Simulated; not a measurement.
# Zn2SrSb2, PBE: a self-consistent calculation at fixed positions

Program: an electronic-structure code (development build), plane waves with its own PAW datasets. The cell is disordered. It was generated, and needn't be a real material.

## Input

Lengths are in Å, energies in eV and positions fractional. Keys for the starting density, mixing and convergence are left out.

```yaml
crystal:
  lattice:
    - [4.513529, 0.582693, -0.386779]
    - [0.236348, 5.228584, -0.314996]
    - [0.320848, -0.23179, 6.020466]
  atoms:
    - { symbol: Zn, position: [0.935193, 0.85714, 0.43963] }
    - { symbol: Zn, position: [0.93468, 0.874476, 0.901239] }
    - { symbol: Sr, position: [0.390402, 0.268202, 0.686582] }
    - { symbol: Sb, position: [0.483994, 0.690209, 0.136131] }
    - { symbol: Sb, position: [0.059994, 0.321606, 0.181871] }
kpoints:
  mp_grid: { grid: [4, 4, 3], shift: [0.5, 0.5, 0.0] }
magnetization:
  spin_polarized: false
scf:
  occupations: { method: fermi_dirac, width: 0.0164 }
  lower_state_search: "off"
hamiltonian:
  pseudopotentials: { kind: paw }
  xc: pbe
basis:
  ecutwfc: 420
```

## Result

- Free energy: -23152.0390 eV per cell, -4630.4078 eV per atom (its zero depends on the PAW datasets)
- Energy extrapolated to zero smearing: -23152.0379 eV per cell
- Valence electrons: 64
- k-points at the start of the run: 24
- Spin: not polarised

Electrons near each atom are the smooth valence density's integral over a sphere (radii in Å: Zn 1.40, Sr 1.40, Sb 1.40). The spheres may overlap, only waves up to 11 Å⁻¹ are summed, and the values aren't ionic charges.

| Atom | Electrons |
|---|---|
| Zn 1 | 11.04 |
| Zn 2 | 11.08 |
| Sr 3 | 8.00 |
| Sb 4 | 13.08 |
| Sb 5 | 13.08 |

Long-wave Fourier components of the smooth valence density, as its integral over the cell times exp(-iG·r), in electrons:

| h k l | d, Å | Re | Im |
|---|---|---|---|
| 0 0 1 | 6.004 | 9.53 | -12.0 |
| 0 1 0 | 5.139 | 3.31 | 8.75 |
| 1 0 0 | 4.495 | 12.6 | -1.64 |
| 0 1 -1 | 4.092 | -7.57 | -5.00 |
| 0 1 1 | 3.740 | -1.46 | 11.3 |
| 1 1 0 | 3.720 | -0.16 | 6.28 |
| 1 0 -1 | 3.634 | -0.40 | 1.85 |
| 1 0 1 | 3.564 | -3.82 | -4.26 |
| 1 1 -1 | 3.286 | 19.4 | -12.7 |
| 1 -1 0 | 3.124 | 20.9 | 7.56 |
| 1 1 1 | 3.051 | -15.4 | -8.91 |
| 0 0 2 | 3.002 | -1.33 | -4.87 |
| 1 -1 1 | 2.819 | 16.3 | 14.5 |
| 1 -1 -1 | 2.726 | -16.7 | 7.36 |

This state isn't known to be the ground state.
